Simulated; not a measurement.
# Ti4Ru4, r2SCAN +U: a self-consistent calculation at fixed positions

Program: an electronic-structure code (development build), plane waves with its own PAW datasets. The cell is disordered. It was generated, and needn't be a real material.

## Input

Lengths are in Å, energies in eV and positions fractional. Keys for the starting density, mixing and convergence are left out.

```yaml
crystal:
  lattice:
    - [4.566588, 1.385658, -0.641962]
    - [-0.358996, 5.362126, -0.306826]
    - [0.127133, 1.490242, 5.035895]
  atoms:
    - { symbol: Ti, position: [0.831478, 0.277567, 0.049051] }
    - { symbol: Ti, position: [0.678098, 0.710101, 0.675916] }
    - { symbol: Ti, position: [0.131582, 0.88652, 0.581951] }
    - { symbol: Ti, position: [0.438433, 0.025757, 0.971322] }
    - { symbol: Ru, position: [0.72302, 0.289807, 0.519888] }
    - { symbol: Ru, position: [0.306419, 0.53155, 0.020164] }
    - { symbol: Ru, position: [0.209106, 0.355474, 0.553505] }
    - { symbol: Ru, position: [0.859535, 0.678886, 0.226275] }
kpoints:
  mp_grid: { grid: [4, 4, 4], shift: [0.0, 0.0, 0.5] }
magnetization:
  spin_polarized: false
scf:
  occupations: { method: cold, width: 0.0315 }
  lower_state_search: "off"
hamiltonian:
  pseudopotentials: { kind: paw }
  xc: r2scan
  hubbard:
    projectors: all-electron-ortho-atomic
    sites:
      - { species: Ru, l: d, u: 1.56, j: 0.91 }
      - { species: Ti, l: d, u: 6.52, j: 0.92 }
basis:
  ecutwfc: 500
```

## Result

- Free energy: -33554.8610 eV per cell, -4194.3576 eV per atom (its zero depends on the PAW datasets)
- Energy extrapolated to zero smearing: -33554.8610 eV per cell
- Valence electrons: 112
- k-points at the start of the run: 32
- Spin: not polarised

Electrons near each atom are the smooth valence density's integral over a sphere (radii in Å: Ti 1.40, Ru 1.40). The spheres may overlap, only waves up to 11 Å⁻¹ are summed, and the values aren't ionic charges.

| Atom | Electrons |
|---|---|
| Ti 1 | 11.02 |
| Ti 2 | 11.12 |
| Ti 3 | 11.06 |
| Ti 4 | 11.00 |
| Ru 5 | 15.61 |
| Ru 6 | 15.34 |
| Ru 7 | 15.53 |
| Ru 8 | 15.59 |

Eigenvalues of the Hubbard occupation matrices (for one spin):

- Ti 1 3d: 0.10 0.12 0.14 0.45 0.52
- Ti 2 3d: 0.09 0.12 0.19 0.41 0.57
- Ti 3 3d: 0.10 0.12 0.20 0.33 0.59
- Ti 4 3d: 0.09 0.16 0.17 0.39 0.52
- Ru 5 4d: 0.67 0.72 0.76 0.77 0.82
- Ru 6 4d: 0.68 0.72 0.75 0.78 0.83
- Ru 7 4d: 0.66 0.69 0.75 0.77 0.84
- Ru 8 4d: 0.70 0.72 0.74 0.79 0.82

Long-wave Fourier components of the smooth valence density, as the integral over the cell of the density times exp(-iG·r), in electrons:

| h k l | d, Å | Re | Im |
|---|---|---|---|
| 0 0 1 | 5.101 | -4.54 | 3.60 |
| 0 1 0 | 5.087 | -17.3 | -4.07 |
| 1 0 0 | 4.670 | 2.90 | 4.41 |
| 0 1 1 | 4.127 | 2.48 | 13.2 |
| 1 1 0 | 3.950 | -4.08 | 2.61 |
| 1 0 -1 | 3.590 | -19.2 | 4.74 |
| 1 1 1 | 3.318 | 3.09 | 5.84 |
| 1 0 1 | 3.315 | -1.79 | -12.4 |
| 0 1 -1 | 3.237 | -2.53 | -1.24 |
| 1 -1 0 | 3.087 | -3.06 | -2.62 |
| 1 1 -1 | 2.959 | -8.49 | 0.10 |
| 1 -1 -1 | 2.907 | -4.61 | 4.95 |
| 0 0 2 | 2.550 | 24.8 | -23.5 |
| 0 2 0 | 2.543 | -11.4 | 5.56 |

This state isn't known to be the ground state.
